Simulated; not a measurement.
# Li4Zn2B2Se8, r2SCAN: a self-consistent calculation at fixed positions

Program: an electronic-structure code (development build), plane waves with its own PAW datasets. The cell is a known structure type with other elements put in, then strained and with its atoms displaced. It was generated, and needn't be a real material.

## Input

Lengths are in Å, energies in eV and positions fractional. Keys for the starting density, mixing and convergence are left out.

```yaml
crystal:
  lattice:
    - [6.519278, -0.010045, 0.029298]
    - [-0.010516, 6.974243, 0.060822]
    - [0.027846, 0.073107, 8.140575]
  atoms:
    - { symbol: Li, position: [0.047783, 0.844852, 0.875166] }
    - { symbol: Li, position: [0.537118, 0.178286, 0.389934] }
    - { symbol: Li, position: [0.563015, 0.682353, 0.112309] }
    - { symbol: Li, position: [0.063811, 0.296495, 0.620308] }
    - { symbol: Zn, position: [0.505595, 0.65516, 0.64861] }
    - { symbol: Zn, position: [0.044161, 0.315653, 0.149903] }
    - { symbol: B, position: [0.067134, 0.82048, 0.410221] }
    - { symbol: B, position: [0.532226, 0.177887, 0.886085] }
    - { symbol: Se, position: [0.644856, 0.324242, 0.647102] }
    - { symbol: Se, position: [0.12065, 0.678654, 0.137695] }
    - { symbol: Se, position: [0.658115, 0.830893, 0.856842] }
    - { symbol: Se, position: [0.136713, 0.132398, 0.398329] }
    - { symbol: Se, position: [0.678899, 0.796969, 0.370644] }
    - { symbol: Se, position: [0.171186, 0.187758, 0.901826] }
    - { symbol: Se, position: [0.118334, 0.682319, 0.632942] }
    - { symbol: Se, position: [0.644183, 0.327279, 0.150264] }
kpoints:
  mp_grid: { grid: [3, 3, 3], shift: [0.5, 0.0, 0.5] }
magnetization:
  spin_polarized: false
scf:
  occupations: { method: fermi_dirac, width: 0.0679 }
  lower_state_search: "off"
hamiltonian:
  pseudopotentials: { kind: paw }
  xc: r2scan
total_charge: 1
basis:
  ecutwfc: 500
```

## Result

- Free energy: -51620.2716 eV per cell, -3226.2670 eV per atom (its zero depends on the PAW datasets)
- Energy extrapolated to zero smearing: -51620.1774 eV per cell
- Valence electrons: 169
- k-points at the start of the run: 14
- Spin: not polarised

Electrons near each atom are the smooth valence density's integral over a sphere (radii in Å: Li 1.40, Zn 1.40, B 1.15, Se 1.40). The spheres may overlap, only waves up to 11 Å⁻¹ are summed, and the values aren't ionic charges.

| Atom | Electrons |
|---|---|
| Li 1 | 2.92 |
| Li 2 | 2.83 |
| Li 3 | 2.83 |
| Li 4 | 2.91 |
| Zn 5 | 11.21 |
| Zn 6 | 11.19 |
| B 7 | 2.28 |
| B 8 | 2.07 |
| Se 9 | 14.93 |
| Se 10 | 14.80 |
| Se 11 | 14.95 |
| Se 12 | 15.05 |
| Se 13 | 14.78 |
| Se 14 | 14.97 |
| Se 15 | 15.07 |
| Se 16 | 14.87 |

Long-wave Fourier components of the smooth valence density, as its integral over the cell times exp(-iG·r), in electrons:

| h k l | d, Å | Re | Im |
|---|---|---|---|
| 0 0 1 | 8.139 | -1.73 | 0.66 |
| 0 1 0 | 6.973 | -6.56 | 1.64 |
| 1 0 0 | 6.519 | 4.95 | 1.35 |
| 0 1 1 | 5.343 | -11.6 | -11.7 |
| 0 1 -1 | 5.250 | 9.53 | -11.1 |
| 1 0 1 | 5.108 | 5.50 | -19.1 |
| 1 0 -1 | 5.069 | 6.85 | 12.5 |
| 1 -1 0 | 4.770 | 11.5 | 1.88 |
| 1 1 0 | 4.755 | -2.27 | -9.71 |
| 1 1 1 | 4.138 | -12.8 | 5.91 |
| 1 -1 -1 | 4.127 | -2.47 | 0.61 |
| 1 -1 1 | 4.104 | -6.94 | 6.88 |
| 1 1 -1 | 4.074 | -8.31 | -1.69 |
| 0 0 2 | 4.070 | -10.4 | -15.4 |

This state isn't known to be the ground state.
